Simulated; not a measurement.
# TbGa4BrBi2, r2SCAN: a self-consistent calculation at fixed positions

Program: an electronic-structure code (development build), plane waves with its own PAW datasets. The cell is a known structure type with other elements put in, at an estimated volume. It was generated, and needn't be a real material.

## Input

Lengths are in Å, energies in eV and positions fractional. Keys for the starting density, mixing and convergence are left out.

```yaml
crystal:
  lattice:
    - [4.19978557, 0.0, 0.0]
    - [0.0, 4.19978557, 0.0]
    - [0.0, 0.0, 9.91156362]
  atoms:
    - { symbol: Tb, position: [0.0, 0.0, 0.0] }
    - { symbol: Ga, position: [0.5, 0.0, 0.846] }
    - { symbol: Ga, position: [0.0, 0.5, 0.846] }
    - { symbol: Ga, position: [0.5, 0.0, 0.154] }
    - { symbol: Ga, position: [0.0, 0.5, 0.154] }
    - { symbol: Br, position: [0.0, 0.0, 0.5] }
    - { symbol: Bi, position: [0.5, 0.5, 0.7271] }
    - { symbol: Bi, position: [0.5, 0.5, 0.2729] }
kpoints:
  mp_grid: { grid: [4, 4, 2], shift: [0.5, 0.5, 0.0] }
magnetization:
  spin_polarized: false
scf:
  occupations: { method: fermi_dirac }
  lower_state_search: standard
hamiltonian:
  pseudopotentials: { kind: paw }
  xc: r2scan
basis:
  ecutwfc: 500
```

## Result

- Free energy: -52719.2820 eV per cell, -6589.9102 eV per atom (its zero depends on the PAW datasets)
- Energy extrapolated to zero smearing: -52719.2029 eV per cell
- Valence electrons: 108
- k-points at the start of the run: 16 (the crystal's symmetry wasn't imposed)
- Spin: not polarised

Electrons near each atom are the smooth valence density's integral over a sphere (radii in Å: Tb 1.40, Ga 1.40, Br 1.40, Bi 1.40). The spheres may overlap, only waves up to 11 Å⁻¹ are summed, and the values aren't ionic charges.

| Atom | Electrons |
|---|---|
| Tb 1 | 17.58 |
| Ga 2 | 12.67 |
| Ga 3 | 12.67 |
| Ga 4 | 12.67 |
| Ga 5 | 12.67 |
| Br 6 | 6.00 |
| Bi 7 | 13.23 |
| Bi 8 | 13.23 |

Long-wave Fourier components of the smooth valence density, as its integral over the cell times exp(-iG·r), in electrons:

| h k l | d, Å | Re | Im |
|---|---|---|---|
| 0 0 1 | 9.912 | 35.7 | 0.00 |
| 0 0 2 | 4.956 | -17.0 | 0.00 |
| 0 1 0 | 4.200 | -1.81 | 0.00 |
| 1 0 0 | 4.200 | -1.81 | 0.00 |
| 0 1 1 | 3.867 | 12.4 | 0.00 |
| 0 1 -1 | 3.867 | 12.4 | 0.00 |
| 1 0 1 | 3.867 | 12.4 | 0.00 |
| 1 0 -1 | 3.867 | 12.4 | 0.00 |
| 0 0 3 | 3.304 | -21.0 | 0.00 |
| 0 1 2 | 3.204 | 31.6 | 0.00 |
| 0 1 -2 | 3.204 | 31.6 | 0.00 |
| 1 0 2 | 3.204 | 31.6 | 0.00 |
| 1 0 -2 | 3.204 | 31.6 | 0.00 |
| 1 1 0 | 2.970 | -6.28 | 0.00 |

This state isn't known to be the ground state.
